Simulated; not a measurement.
# VCa7O8, r2SCAN: a self-consistent calculation at fixed positions

Program: an electronic-structure code (development build), plane waves with its own PAW datasets. The cell is a crystal's, with a point defect. It was generated, and needn't be a real material.

## Input

Lengths are in Å, energies in eV and positions fractional. Keys for the starting density, mixing and convergence are left out.

```yaml
crystal:
  lattice:
    - [0.0, 4.86215813, 4.86215813]
    - [4.86215813, 0.0, 4.86215813]
    - [4.86215813, 4.86215813, 0.0]
  atoms:
    - { symbol: V, position: [0.0, 0.0, 0.0], spin: 2.0 }
    - { symbol: Ca, position: [0.0, 0.0, 0.5] }
    - { symbol: Ca, position: [0.0, 0.5, 0.0] }
    - { symbol: Ca, position: [0.0, 0.5, 0.5] }
    - { symbol: Ca, position: [0.5, 0.0, 0.0] }
    - { symbol: Ca, position: [0.5, 0.0, 0.5] }
    - { symbol: Ca, position: [0.5, 0.5, 0.0] }
    - { symbol: Ca, position: [0.5, 0.5, 0.5] }
    - { symbol: O, position: [0.25, 0.25, 0.25] }
    - { symbol: O, position: [0.254331999, 0.254331999, 0.745668001] }
    - { symbol: O, position: [0.254331999, 0.745668001, 0.254331999] }
    - { symbol: O, position: [0.254331999, 0.745668001, 0.745668001] }
    - { symbol: O, position: [0.745668001, 0.254331999, 0.254331999] }
    - { symbol: O, position: [0.745668001, 0.254331999, 0.745668001] }
    - { symbol: O, position: [0.745668001, 0.745668001, 0.254331999] }
    - { symbol: O, position: [0.75, 0.75, 0.75] }
kpoints:
  mp_grid: { grid: [3, 3, 3], shift: [0.0, 0.0, 0.0] }
magnetization:
  spin_polarized: true
scf:
  occupations: { method: gaussian, width: 0.0332 }
hamiltonian:
  pseudopotentials: { kind: paw }
  xc: r2scan
basis:
  ecutwfc: 500
total_charge: 1
```

## Result

- Free energy: -20252.9422 eV per cell, -1265.8089 eV per atom (its zero depends on the PAW datasets)
- Energy extrapolated to zero smearing: -20252.9422 eV per cell
- Valence electrons: 130
- k-points at the start of the run: 14 (the crystal's symmetry wasn't imposed)
- Spin: collinear
- Total spin moment of the cell: about 2.0 μB

Electrons near each atom are the smooth valence density's integral over a sphere (radii in Å: V 1.40, Ca 1.40, O 0.95). The spheres may overlap, only waves up to 11 Å⁻¹ are summed, and the values aren't ionic charges. The spin moments are the program's own, from other spheres that don't overlap.

| Atom | Electrons | Spin moment, μB |
|---|---|---|
| V 1 | 11.34 | 1.91 |
| Ca 2 | 8.55 | 0.00 |
| Ca 3 | 8.55 | 0.00 |
| Ca 4 | 8.55 | 0.00 |
| Ca 5 | 8.55 | 0.00 |
| Ca 6 | 8.55 | 0.00 |
| Ca 7 | 8.55 | 0.00 |
| Ca 8 | 8.57 | 0.00 |
| O 9 | 5.67 | 0.00 |
| O 10 | 5.63 | -0.04 |
| O 11 | 5.63 | -0.04 |
| O 12 | 5.63 | -0.04 |
| O 13 | 5.63 | -0.04 |
| O 14 | 5.63 | -0.04 |
| O 15 | 5.63 | -0.04 |
| O 16 | 5.67 | 0.00 |

Long-wave Fourier components of the smooth valence density, as its integral over the cell times exp(-iG·r), in electrons:

| h k l | d, Å | Re | Im |
|---|---|---|---|
| 0 0 1 | 5.614 | 1.94 | 0.00 |
| 0 1 0 | 5.614 | 1.95 | 0.00 |
| 1 0 0 | 5.614 | 1.94 | 0.00 |
| 1 1 1 | 5.614 | 1.94 | 0.00 |
| 0 1 1 | 4.862 | 2.64 | 0.00 |
| 1 0 1 | 4.862 | 2.64 | 0.00 |
| 1 1 0 | 4.862 | 2.64 | 0.00 |
| 0 1 -1 | 3.438 | 2.75 | 0.00 |
| 1 0 -1 | 3.438 | 2.69 | 0.00 |
| 1 1 2 | 3.438 | 2.69 | 0.00 |
| 1 2 1 | 3.438 | 2.75 | 0.00 |
| 1 -1 0 | 3.438 | 2.75 | 0.00 |
| 2 1 1 | 3.438 | 2.69 | 0.00 |
| 0 1 2 | 2.932 | 2.72 | 0.00 |

This state isn't known to be the ground state.
